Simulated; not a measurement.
# Ge2Ni2Co2, a composed functional: a self-consistent calculation at fixed positions

Program: an electronic-structure code (development build), plane waves with its own PAW datasets. The cell is a known structure type with other elements put in, at an estimated volume. It was generated, and needn't be a real material.

## Input

Lengths are in Å, energies in eV and positions fractional. Keys for the starting density, mixing and convergence are left out.

```yaml
crystal:
  lattice:
    - [3.99199484, 0.0, 0.0]
    - [-1.99599693, 3.457173, 0.0]
    - [0.0, 0.0, 5.01925966]
  atoms:
    - { symbol: Ge, position: [0.3333, 0.6667, 0.75] }
    - { symbol: Ge, position: [0.6666, 0.3333, 0.25] }
    - { symbol: Ni, position: [0.3333, 0.6667, 0.25], spin: 2.0 }
    - { symbol: Ni, position: [0.6666, 0.3333, 0.75], spin: 2.0 }
    - { symbol: Co, position: [0.0, 0.0, 0.0], spin: 3.0 }
    - { symbol: Co, position: [0.0, 0.0, 0.5], spin: 3.0 }
kpoints:
  mp_grid: { grid: [5, 5, 4], shift: [0, 0, 0] }
magnetization:
  spin_polarized: true
scf:
  occupations: { method: cold, width: 0.2218 }
hamiltonian:
  pseudopotentials: { kind: paw }
  xc:
    exchange: pbe
    correlation: pbe
    exx: { coeff: 0.121, omega: 0.329 }
basis:
  ecutwfc: 420
```

## Result

- Free energy: -30519.3732 eV per cell, -5086.5622 eV per atom (its zero depends on the PAW datasets)
- Energy extrapolated to zero smearing: -30519.3760 eV per cell
- Valence electrons: 98
- k-points at the start of the run: 27
- Spin: collinear
- Total spin moment of the cell: about 2.6 μB

Electrons near each atom are the smooth valence density's integral over a sphere (radii in Å: Ge 1.40, Ni 1.38, Co 1.39). The spheres may overlap, only waves up to 11 Å⁻¹ are summed, and the values aren't ionic charges. The spin moments are the program's own, from other spheres that don't overlap.

| Atom | Electrons | Spin moment, μB |
|---|---|---|
| Ge 1 | 13.45 | -0.03 |
| Ge 2 | 13.45 | -0.03 |
| Ni 3 | 18.22 | 0.03 |
| Ni 4 | 18.22 | 0.03 |
| Co 5 | 17.01 | 1.42 |
| Co 6 | 17.01 | 1.42 |

Long-wave Fourier components of the smooth valence density, as its integral over the cell times exp(-iG·r), in electrons:

| h k l | d, Å | Re | Im |
|---|---|---|---|
| 0 1 0 | 3.457 | 2.02 | 0.00 |
| 1 0 0 | 3.457 | 2.01 | -0.01 |
| 1 -1 0 | 3.457 | 2.01 | -0.01 |
| 0 1 1 | 2.847 | 6.85 | 0.00 |
| 0 1 -1 | 2.847 | -6.85 | 0.00 |
| 1 0 1 | 2.847 | -6.85 | 0.00 |
| 1 0 -1 | 2.847 | 6.85 | 0.00 |
| 1 -1 1 | 2.847 | 6.85 | 0.00 |
| 1 -1 -1 | 2.847 | -6.85 | 0.00 |
| 0 0 2 | 2.510 | -19.3 | 0.00 |
| 0 1 2 | 2.031 | 37.4 | 0.00 |
| 0 1 -2 | 2.031 | 37.4 | 0.00 |
| 1 0 2 | 2.031 | 37.4 | 0.01 |
| 1 0 -2 | 2.031 | 37.4 | 0.01 |

This state isn't known to be the ground state.
